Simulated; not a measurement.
# S4MnGa2, PBE: a self-consistent calculation at fixed positions

Program: an electronic-structure code (development build), plane waves with its own PAW datasets. The cell is a known structure type with other elements put in, then strained and with its atoms displaced. It was generated, and needn't be a real material.

## Input

Lengths are in Å, energies in eV and positions fractional. Keys for the starting density, mixing and convergence are left out.

```yaml
crystal:
  lattice:
    - [0.003396, 5.397935, 0.007874]
    - [5.39526, 0.003396, -0.001266]
    - [2.700528, 2.693202, -5.140784]
  atoms:
    - { symbol: S, position: [0.360775, 0.347341, 0.786435] }
    - { symbol: S, position: [0.630856, 0.090376, 0.240003] }
    - { symbol: S, position: [0.846941, 0.856285, 0.754408] }
    - { symbol: S, position: [0.098798, 0.600203, 0.22818] }
    - { symbol: Mn, position: [0.236903, 0.719818, 0.511375] }
    - { symbol: Ga, position: [0.743362, 0.230536, 0.509124] }
    - { symbol: Ga, position: [0.981149, 0.031407, 0.998667] }
kpoints:
  mp_grid: { grid: [4, 4, 4], shift: [0.5, 0.5, 0.5] }
magnetization:
  spin_polarized: false
scf:
  occupations: { method: fermi_dirac }
  lower_state_search: "off"
hamiltonian:
  pseudopotentials: { kind: paw }
  xc: pbe
basis:
  ecutwfc: 420
```

## Result

- Free energy: -15074.4026 eV per cell, -2153.4861 eV per atom (its zero depends on the PAW datasets)
- Energy extrapolated to zero smearing: -15074.2580 eV per cell
- Valence electrons: 65
- k-points at the start of the run: 32
- Spin: not polarised

Electrons near each atom are the smooth valence density's integral over a sphere (radii in Å: S 1.32, Mn 1.40, Ga 1.40). The spheres may overlap, only waves up to 11 Å⁻¹ are summed, and the values aren't ionic charges.

| Atom | Electrons |
|---|---|
| S 1 | 5.42 |
| S 2 | 5.59 |
| S 3 | 5.37 |
| S 4 | 5.34 |
| Mn 5 | 14.28 |
| Ga 6 | 12.28 |
| Ga 7 | 12.60 |

Long-wave Fourier components of the smooth valence density, as its integral over the cell times exp(-iG·r), in electrons:

| h k l | d, Å | Re | Im |
|---|---|---|---|
| 0 0 1 | 5.144 | -10.8 | 1.54 |
| 1 0 0 | 4.786 | 11.7 | 0.40 |
| 0 1 1 | 4.779 | 10.9 | -4.19 |
| 0 1 0 | 4.777 | 9.92 | -0.36 |
| 1 0 1 | 4.774 | 10.5 | 1.61 |
| 1 1 1 | 3.818 | -11.7 | -2.67 |
| 1 -1 0 | 3.814 | -11.9 | 6.00 |
| 1 1 0 | 3.068 | 25.4 | 14.2 |
| 1 -1 -1 | 3.067 | 27.7 | -8.60 |
| 1 1 2 | 3.063 | 31.2 | -9.05 |
| 1 -1 1 | 3.060 | 28.9 | 10.5 |
| 1 0 -1 | 2.898 | 7.54 | 2.19 |
| 0 1 2 | 2.895 | 8.78 | -0.79 |
| 0 1 -1 | 2.894 | 9.04 | -3.31 |

This state isn't known to be the ground state.
